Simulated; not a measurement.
# O2, PBE: a self-consistent calculation at fixed positions

Program: an electronic-structure code (development build), plane waves with its own PAW datasets. The system is an isolated atom, molecule or cluster in a periodic box.

## Input

Lengths are in Å, energies in eV and positions fractional. Keys for the starting density, mixing and convergence are left out.

```yaml
crystal:
  lattice:
    - [12.007193, 0.0, 0.0]
    - [0.0, 10.475212, 0.0]
    - [0.0, 0.0, 12.64674]
  atoms:
    - { symbol: O, position: [0.061305, 0.614789, 0.357451] }
    - { symbol: O, position: [0.934654, 0.544269, 0.301796] }
kpoints:
  mp_grid: { grid: [1, 1, 1], shift: [0.0, 0.0, 0.0] }
magnetization:
  spin_polarized: false
scf:
  occupations: { method: fermi_dirac }
  lower_state_search: "off"
hamiltonian:
  pseudopotentials: { kind: paw }
  xc: pbe
basis:
  ecutwfc: 420
```

## Result

- Free energy: -1124.9550 eV per cell, -562.4775 eV per atom (its zero depends on the PAW datasets)
- Energy extrapolated to zero smearing: -1124.8164 eV per cell
- Valence electrons: 12
- k-points at the start of the run: 1
- Spin: not polarised

Electrons near each atom are the smooth valence density's integral over a sphere (radii in Å: O 0.95). The spheres may overlap, only waves up to 11 Å⁻¹ are summed, and the values aren't ionic charges.

| Atom | Electrons |
|---|---|
| O 1 | 5.05 |
| O 2 | 5.05 |

Long-wave Fourier components of the smooth valence density, as its integral over the cell times exp(-iG·r), in electrons:

| h k l | d, Å | Re | Im |
|---|---|---|---|
| 0 0 1 | 12.647 | -5.54 | -10.1 |
| 1 0 0 | 12.007 | 10.8 | 0.14 |
| 0 1 0 | 10.475 | -9.95 | 5.43 |
| 1 0 1 | 8.708 | -4.52 | -8.54 |
| 1 0 -1 | 8.708 | -5.48 | 9.72 |
| 0 1 1 | 8.067 | 8.83 | 5.67 |
| 0 1 -1 | 8.067 | 0.01 | -11.3 |
| 1 1 0 | 7.894 | -8.19 | 4.34 |
| 1 -1 0 | 7.894 | -9.72 | -5.47 |
| 1 1 1 | 6.696 | 6.54 | 4.31 |
| 1 1 -1 | 6.696 | 0.13 | -10.0 |
| 1 -1 1 | 6.696 | -0.13 | 10.4 |
| 1 -1 -1 | 6.696 | 9.39 | -5.86 |
| 0 0 2 | 6.323 | -5.57 | 8.69 |

This state isn't known to be the ground state.
